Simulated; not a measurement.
# Na8O6Co2, PBE: a self-consistent calculation at fixed positions

Program: an electronic-structure code (development build), plane waves with its own PAW datasets. The cell is strained, with displaced atoms. It was generated, and needn't be a real material.

## Input

Lengths are in Å, energies in eV and positions fractional. Keys for the starting density, mixing and convergence are left out.

```yaml
crystal:
  lattice:
    - [0.092322, 5.656492, 0.050839]
    - [5.61877, -2.739979, -0.081219]
    - [3.478174, -0.012679, -7.66369]
  atoms:
    - { symbol: Na, position: [0.314425, 0.29462, 0.518504], spin: 0.0 }
    - { symbol: Na, position: [0.981647, 0.290515, 0.007206], spin: 0.0 }
    - { symbol: O, position: [0.33726, 0.653869, 0.862922], spin: 0.0 }
    - { symbol: O, position: [0.341611, 0.649977, 0.379072], spin: 0.0 }
    - { symbol: Na, position: [0.936124, 0.54228, 0.349043], spin: 0.0 }
    - { symbol: Na, position: [0.626816, 0.548226, 0.8511], spin: 0.0 }
    - { symbol: Co, position: [0.661992, 0.010895, 0.714519], spin: 3.0 }
    - { symbol: Co, position: [0.351485, 0.028208, 0.203627], spin: -3.0 }
    - { symbol: O, position: [0.90182, 0.935744, 0.662074], spin: 0.0 }
    - { symbol: O, position: [0.015174, 0.929088, 0.151203], spin: 0.0 }
    - { symbol: Na, position: [0.769707, 0.859191, 0.430532], spin: 0.0 }
    - { symbol: Na, position: [0.11979, 0.85044, 0.935196], spin: 0.0 }
    - { symbol: O, position: [0.667308, 0.316159, 0.641622], spin: 0.0 }
    - { symbol: O, position: [0.668905, 0.337535, 0.132333], spin: 0.0 }
    - { symbol: Na, position: [0.134776, 0.667043, 0.615792], spin: 0.0 }
    - { symbol: Na, position: [0.54601, 0.691601, 0.097792], spin: 0.0 }
kpoints:
  mp_grid: { grid: [4, 4, 3], shift: [0.0, 0.0, 0.0] }
magnetization:
  spin_polarized: true
scf:
  occupations: { method: gaussian, width: 0.0618 }
hamiltonian:
  pseudopotentials: { kind: paw }
  xc: pbe
basis:
  ecutwfc: 420
```

## Result

- Free energy: -25550.8220 eV per cell, -1596.9264 eV per atom (its zero depends on the PAW datasets)
- Energy extrapolated to zero smearing: -25550.8220 eV per cell
- Valence electrons: 142
- k-points at the start of the run: 26
- Spin: collinear
- Total spin moment of the cell: about 0.0 μB

Electrons near each atom are the smooth valence density's integral over a sphere (radii in Å: Na 1.40, O 0.95, Co 1.39). The spheres may overlap, only waves up to 11 Å⁻¹ are summed, and the values aren't ionic charges. The spin moments are the program's own, from other spheres that don't overlap.

| Atom | Electrons | Spin moment, μB |
|---|---|---|
| Na 1 | 8.63 | 0.00 |
| Na 2 | 8.54 | 0.00 |
| O 3 | 5.64 | 0.11 |
| O 4 | 5.59 | -0.14 |
| Na 5 | 8.56 | 0.00 |
| Na 6 | 8.75 | 0.00 |
| Co 7 | 17.53 | 2.08 |
| Co 8 | 16.77 | -2.18 |
| O 9 | 5.71 | 0.21 |
| O 10 | 5.64 | -0.21 |
| Na 11 | 8.39 | 0.00 |
| Na 12 | 8.44 | 0.00 |
| O 13 | 5.63 | 0.23 |
| O 14 | 5.58 | -0.23 |
| Na 15 | 8.36 | 0.00 |
| Na 16 | 8.37 | 0.00 |

Long-wave Fourier components of the smooth valence density, as its integral over the cell times exp(-iG·r), in electrons:

| h k l | d, Å | Re | Im |
|---|---|---|---|
| 0 0 1 | 7.628 | 2.06 | 2.20 |
| 0 1 1 | 5.458 | 0.17 | 0.47 |
| 0 1 0 | 5.133 | 11.9 | 16.2 |
| 1 0 0 | 5.030 | -7.50 | 4.72 |
| 1 -1 0 | 4.878 | -7.02 | -2.97 |
| 1 0 1 | 4.625 | -19.0 | -5.15 |
| 1 -1 -1 | 4.584 | 19.1 | -3.71 |
| 0 1 2 | 3.967 | -39.3 | -26.0 |
| 1 0 -1 | 3.873 | 14.3 | -2.29 |
| 0 0 2 | 3.814 | -7.16 | -14.6 |
| 1 -1 1 | 3.757 | -17.8 | -6.66 |
| 0 1 -1 | 3.610 | 2.49 | 0.95 |
| 1 -1 -2 | 3.380 | 24.2 | 3.02 |
| 1 0 2 | 3.364 | 20.1 | -3.75 |

This state isn't known to be the ground state.
